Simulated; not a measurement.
# LuSi2Ru2, HSE06: a self-consistent calculation at fixed positions

Program: an electronic-structure code (development build), plane waves with its own PAW datasets. The cell is strained, with displaced atoms. It was generated, and needn't be a real material.

## Input

Lengths are in Å, energies in eV and positions fractional. Keys for the starting density, mixing and convergence are left out.

```yaml
crystal:
  lattice:
    - [-0.057519, 3.968257, 0.034617]
    - [4.043609, -0.057519, -0.004559]
    - [1.998235, 1.915957, -4.504523]
  atoms:
    - { symbol: Lu, position: [0.983147, 0.072581, 0.994986] }
    - { symbol: Si, position: [0.38959, 0.386781, 0.25294] }
    - { symbol: Si, position: [0.653304, 0.641869, 0.723981] }
    - { symbol: Ru, position: [0.73504, 0.247651, 0.503576], spin: 2.0 }
    - { symbol: Ru, position: [0.30558, 0.755837, 0.488811], spin: 2.0 }
kpoints:
  mp_grid: { grid: [3, 3, 2], shift: [0, 0, 0] }
magnetization:
  spin_polarized: true
scf:
  occupations: { method: cold, width: 0.2104 }
hamiltonian:
  pseudopotentials: { kind: paw }
  xc: hse06
basis:
  ecutwfc: 420
```

## Result

The hybrid ran on the mesh above. Its free energy and density were then corrected to a 5×5×4 mesh, by adding the change that a PBE run showed between the two meshes.

- Free energy: -27768.9697 eV per cell, -5553.7939 eV per atom (its zero depends on the PAW datasets)
- Valence electrons: 65
- k-points at the start of the run: 10
- Spin: collinear
- Total spin moment of the cell: about 0.4 μB

Electrons near each atom are the smooth valence density's integral over a sphere (radii in Å: Lu 1.40, Si 1.40, Ru 1.40). The spheres may overlap, only waves up to 11 Å⁻¹ are summed, and the values aren't ionic charges. The spin moments are the program's own, from other spheres that don't overlap.

| Atom | Electrons | Spin moment, μB |
|---|---|---|
| Lu 1 | 22.98 | 0.04 |
| Si 2 | 4.51 | 0.01 |
| Si 3 | 4.71 | 0.01 |
| Ru 4 | 15.96 | 0.04 |
| Ru 5 | 15.98 | 0.08 |

Long-wave Fourier components of the smooth valence density, as its integral over the cell times exp(-iG·r), in electrons:

| h k l | d, Å | Re | Im |
|---|---|---|---|
| 0 0 1 | 4.519 | -5.24 | 0.01 |
| 0 1 1 | 3.693 | 15.6 | -7.87 |
| 0 1 0 | 3.688 | 15.3 | -8.23 |
| 1 0 0 | 3.656 | 11.6 | 3.00 |
| 1 0 1 | 3.609 | 20.4 | 2.34 |
| 1 -1 0 | 2.873 | -2.09 | 11.0 |
| 1 1 1 | 2.792 | -0.28 | -3.40 |
| 1 -1 -1 | 2.440 | 27.7 | 5.44 |
| 1 0 -1 | 2.420 | 19.6 | 0.33 |
| 0 1 2 | 2.418 | 13.5 | -5.68 |
| 0 1 -1 | 2.413 | 12.8 | -7.02 |
| 1 -1 1 | 2.409 | 27.1 | 6.87 |
| 1 1 0 | 2.387 | 28.2 | -7.05 |
| 1 0 2 | 2.379 | 13.2 | 2.62 |

This state isn't known to be the ground state.
